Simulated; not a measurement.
# Cr2Ho2O8, r2SCAN: a self-consistent calculation at fixed positions

Program: an electronic-structure code (development build), plane waves with its own PAW datasets. The cell is disordered. It was generated, and needn't be a real material.

## Input

Lengths are in Å, energies in eV and positions fractional. Keys for the starting density, mixing and convergence are left out.

```yaml
crystal:
  lattice:
    - [6.32355, -0.272357, -0.245871]
    - [0.389565, 5.750044, 0.832043]
    - [0.252334, -0.429294, 4.22735]
  atoms:
    - { symbol: Cr, position: [0.365735, 0.112086, 0.126269] }
    - { symbol: Cr, position: [0.922294, 0.502424, 0.727549] }
    - { symbol: Ho, position: [0.749898, 0.813213, 0.226076] }
    - { symbol: Ho, position: [0.390647, 0.575984, 0.762206] }
    - { symbol: O, position: [0.666783, 0.345543, 0.129554] }
    - { symbol: O, position: [0.565166, 0.966853, 0.726597] }
    - { symbol: O, position: [0.601428, 0.235835, 0.551033] }
    - { symbol: O, position: [0.171144, 0.396255, 0.326356] }
    - { symbol: O, position: [0.983963, 0.984193, 0.640632] }
    - { symbol: O, position: [0.794417, 0.159839, 0.841815] }
    - { symbol: O, position: [0.040596, 0.206978, 0.008633] }
    - { symbol: O, position: [0.857034, 0.214578, 0.390631] }
kpoints:
  mp_grid: { grid: [3, 3, 4], shift: [0.0, 0.0, 0.0] }
magnetization:
  spin_polarized: false
scf:
  occupations: { method: tetrahedron }
  lower_state_search: standard
hamiltonian:
  pseudopotentials: { kind: paw }
  xc: r2scan
basis:
  ecutwfc: 500
```

## Result

- Free energy: -33941.2567 eV per cell, -2828.4381 eV per atom (its zero depends on the PAW datasets)
- Valence electrons: 118
- k-points at the start of the run: 19
- Spin: not polarised

Electrons near each atom are the smooth valence density's integral over a sphere (radii in Å: Cr 1.40, Ho 1.40, O 0.95). The spheres may overlap, only waves up to 11 Å⁻¹ are summed, and the values aren't ionic charges.

| Atom | Electrons |
|---|---|
| Cr 1 | 12.87 |
| Cr 2 | 12.99 |
| Ho 3 | 18.86 |
| Ho 4 | 18.80 |
| O 5 | 5.50 |
| O 6 | 5.56 |
| O 7 | 5.49 |
| O 8 | 5.49 |
| O 9 | 5.41 |
| O 10 | 5.49 |
| O 11 | 5.45 |
| O 12 | 5.41 |

Long-wave Fourier components of the smooth valence density, as its integral over the cell times exp(-iG·r), in electrons:

| h k l | d, Å | Re | Im |
|---|---|---|---|
| 1 0 0 | 6.331 | -5.33 | 17.5 |
| 0 1 0 | 5.816 | -2.54 | -9.69 |
| 1 1 0 | 4.321 | -7.77 | 5.34 |
| 0 0 1 | 4.251 | 6.09 | 6.40 |
| 1 -1 0 | 4.246 | 3.84 | 16.7 |
| 1 0 1 | 3.569 | 3.08 | -5.44 |
| 0 1 1 | 3.509 | 1.07 | -21.9 |
| 1 0 -1 | 3.490 | -13.9 | -3.57 |
| 0 1 -1 | 3.359 | 7.62 | 16.3 |
| 2 0 0 | 3.166 | -3.80 | 21.2 |
| 1 1 1 | 3.110 | -4.25 | 18.7 |
| 1 -1 -1 | 3.030 | 14.9 | 12.7 |
| 1 -1 1 | 2.978 | -5.32 | -19.0 |
| 1 1 -1 | 2.957 | -8.11 | -31.5 |

This state isn't known to be the ground state.
